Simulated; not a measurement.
# Co8Pu4, PBE: a self-consistent calculation at fixed positions

Program: an electronic-structure code (development build), plane waves with its own PAW datasets. The cell matches entry 1524238 of the Crystallography Open Database, at 1.037 times its volume per atom.

## Input

Lengths are in Å, energies in eV and positions fractional. Keys for the starting density, mixing and convergence are left out.

```yaml
crystal:
  lattice:
    - [3.56424433, 7.12848866, 3.56424433]
    - [3.56424433, 0.0, 3.56424433]
    - [-3.56424433, 0.0, 3.56424433]
  atoms:
    - { symbol: Co, position: [0.125, 0.625, 0.5] }
    - { symbol: Co, position: [0.625, 0.625, 0.0] }
    - { symbol: Co, position: [0.375, 0.625, 0.75] }
    - { symbol: Co, position: [0.875, 0.625, 0.25] }
    - { symbol: Co, position: [0.375, 0.625, 0.25] }
    - { symbol: Co, position: [0.875, 0.625, 0.75] }
    - { symbol: Co, position: [0.125, 0.125, 0.5] }
    - { symbol: Co, position: [0.625, 0.125, 0.0] }
    - { symbol: Pu, position: [0.0, 0.0, 0.0] }
    - { symbol: Pu, position: [0.5, 0.0, 0.5] }
    - { symbol: Pu, position: [0.25, 0.25, 0.0] }
    - { symbol: Pu, position: [0.75, 0.25, 0.5] }
kpoints:
  mp_grid: { grid: [3, 5, 4], shift: [0.0, 0.5, 0.5] }
magnetization:
  spin_polarized: true
scf:
  occupations: { method: cold, width: 0.2364 }
hamiltonian:
  pseudopotentials: { kind: paw }
  xc: pbe
basis:
  ecutwfc: 420
```

## Result

- Free energy: -101298.2679 eV per cell, -8441.5223 eV per atom (its zero depends on the PAW datasets)
- Energy extrapolated to zero smearing: -101298.2777 eV per cell
- Valence electrons: 200
- k-points at the start of the run: 30 (the crystal's symmetry wasn't imposed)
- Spin: collinear
- Total spin moment of the cell: about -12.2 μB

Electrons near each atom are the smooth valence density's integral over a sphere (radii in Å: Co 1.39, Pu 1.40). The spheres may overlap, only waves up to 11 Å⁻¹ are summed, and the values aren't ionic charges. The spin moments are the program's own, from other spheres that don't overlap.

| Atom | Electrons | Spin moment, μB |
|---|---|---|
| Co 1 | 16.91 | 1.21 |
| Co 2 | 16.91 | 1.21 |
| Co 3 | 16.91 | 1.21 |
| Co 4 | 16.91 | 1.21 |
| Co 5 | 16.91 | 1.21 |
| Co 6 | 16.91 | 1.21 |
| Co 7 | 16.91 | 1.21 |
| Co 8 | 16.91 | 1.21 |
| Pu 9 | 13.48 | -4.80 |
| Pu 10 | 13.48 | -4.80 |
| Pu 11 | 13.48 | -4.80 |
| Pu 12 | 13.48 | -4.80 |

Long-wave Fourier components of the smooth valence density, as the integral over the cell of the density times exp(-iG·r), in electrons:

| h k l | d, Å | Re | Im |
|---|---|---|---|
| 0 1 0 | 4.116 | -19.9 | 19.9 |
| 1 0 1 | 4.116 | -19.9 | 19.9 |
| 1 0 -1 | 4.116 | -19.9 | 19.9 |
| 2 1 0 | 4.116 | -19.9 | -19.9 |
| 0 0 2 | 2.520 | 22.6 | 0.00 |
| 1 -1 1 | 2.520 | 22.6 | 0.00 |
| 1 -1 -1 | 2.520 | 22.6 | 0.00 |
| 2 2 0 | 2.520 | 22.6 | 0.00 |
| 3 1 1 | 2.520 | 22.6 | 0.00 |
| 3 1 -1 | 2.520 | 22.6 | 0.00 |
| 0 1 -2 | 2.149 | 36.9 | -36.9 |
| 1 2 -1 | 2.149 | 36.9 | 36.9 |
| 2 -1 0 | 2.149 | 36.9 | -36.9 |
| 3 0 1 | 2.149 | 36.9 | 36.9 |

This state isn't known to be the ground state. An open f shell has many self-consistent states, and a run often ends in a higher one.
